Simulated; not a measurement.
# Ba2YbReO6, PBE: a self-consistent calculation at fixed positions

Program: an electronic-structure code (development build), plane waves with its own PAW datasets. The cell is strained, with displaced atoms. It was generated, and needn't be a real material.

## Input

Lengths are in Å, energies in eV and positions fractional. Keys for the starting density, mixing and convergence are left out.

```yaml
crystal:
  lattice:
    - [-0.013065, 4.113398, 4.049853]
    - [4.098109, -0.011438, 4.048227]
    - [4.084718, 4.098381, 0.001952]
  atoms:
    - { symbol: Ba, position: [0.266514, 0.253534, 0.247795], spin: 0.0 }
    - { symbol: Ba, position: [0.760828, 0.750752, 0.7569], spin: 0.0 }
    - { symbol: Yb, position: [0.492708, 0.496957, 0.49281], spin: 1.0 }
    - { symbol: Re, position: [0.012566, 0.001026, 0.996543], spin: 2.0 }
    - { symbol: O, position: [0.747161, 0.238314, 0.255096], spin: 0.0 }
    - { symbol: O, position: [0.249309, 0.755861, 0.246946], spin: 0.0 }
    - { symbol: O, position: [0.233174, 0.763835, 0.755251], spin: 0.0 }
    - { symbol: O, position: [0.753633, 0.254183, 0.748], spin: 0.0 }
    - { symbol: O, position: [0.252512, 0.242518, 0.764227], spin: 0.0 }
    - { symbol: O, position: [0.753248, 0.747967, 0.242867], spin: 0.0 }
kpoints:
  mp_grid: { grid: [4, 4, 4], shift: [0.0, 0.5, 0.5] }
magnetization:
  spin_polarized: true
scf:
  occupations: { method: fermi_dirac }
hamiltonian:
  pseudopotentials: { kind: paw }
  xc: pbe
basis:
  ecutwfc: 420
```

## Result

- Free energy: -39975.9787 eV per cell, -3997.5979 eV per atom (its zero depends on the PAW datasets)
- Energy extrapolated to zero smearing: -39975.8827 eV per cell
- Valence electrons: 95
- k-points at the start of the run: 32
- Spin: collinear
- Total spin moment of the cell: about -0.1 μB

Electrons near each atom are the smooth valence density's integral over a sphere (radii in Å: Ba 1.40, Yb 1.40, Re 1.40, O 0.95). The spheres may overlap, only waves up to 11 Å⁻¹ are summed, and the values aren't ionic charges. The spin moments are the program's own, from other spheres that don't overlap.

| Atom | Electrons | Spin moment, μB |
|---|---|---|
| Ba 1 | 7.42 | 0.00 |
| Ba 2 | 7.42 | 0.00 |
| Yb 3 | 22.99 | 0.31 |
| Re 4 | 14.06 | -0.19 |
| O 5 | 5.74 | 0.00 |
| O 6 | 5.76 | -0.01 |
| O 7 | 5.73 | -0.01 |
| O 8 | 5.69 | -0.01 |
| O 9 | 5.78 | -0.01 |
| O 10 | 5.71 | 0.00 |

Long-wave Fourier components of the smooth valence density, as the integral over the cell of the density times exp(-iG·r), in electrons:

| h k l | d, Å | Re | Im |
|---|---|---|---|
| 1 0 0 | 4.729 | -8.40 | -1.67 |
| 0 1 0 | 4.726 | -7.81 | -0.46 |
| 1 1 1 | 4.709 | -8.73 | -2.84 |
| 0 0 1 | 4.706 | -7.68 | -0.70 |
| 1 0 1 | 4.112 | 29.1 | 2.06 |
| 0 1 1 | 4.098 | 29.2 | 2.02 |
| 1 1 0 | 4.048 | 29.0 | 1.44 |
| 1 -1 0 | 2.912 | 21.6 | -1.83 |
| 1 1 2 | 2.893 | 21.1 | 1.23 |
| 2 1 1 | 2.886 | 20.9 | 1.43 |
| 0 1 -1 | 2.883 | 21.3 | -0.44 |
| 1 2 1 | 2.880 | 21.1 | -0.09 |
| 1 0 -1 | 2.880 | 21.3 | -2.30 |
| 2 0 1 | 2.480 | -7.94 | -2.77 |

This state isn't known to be the ground state.
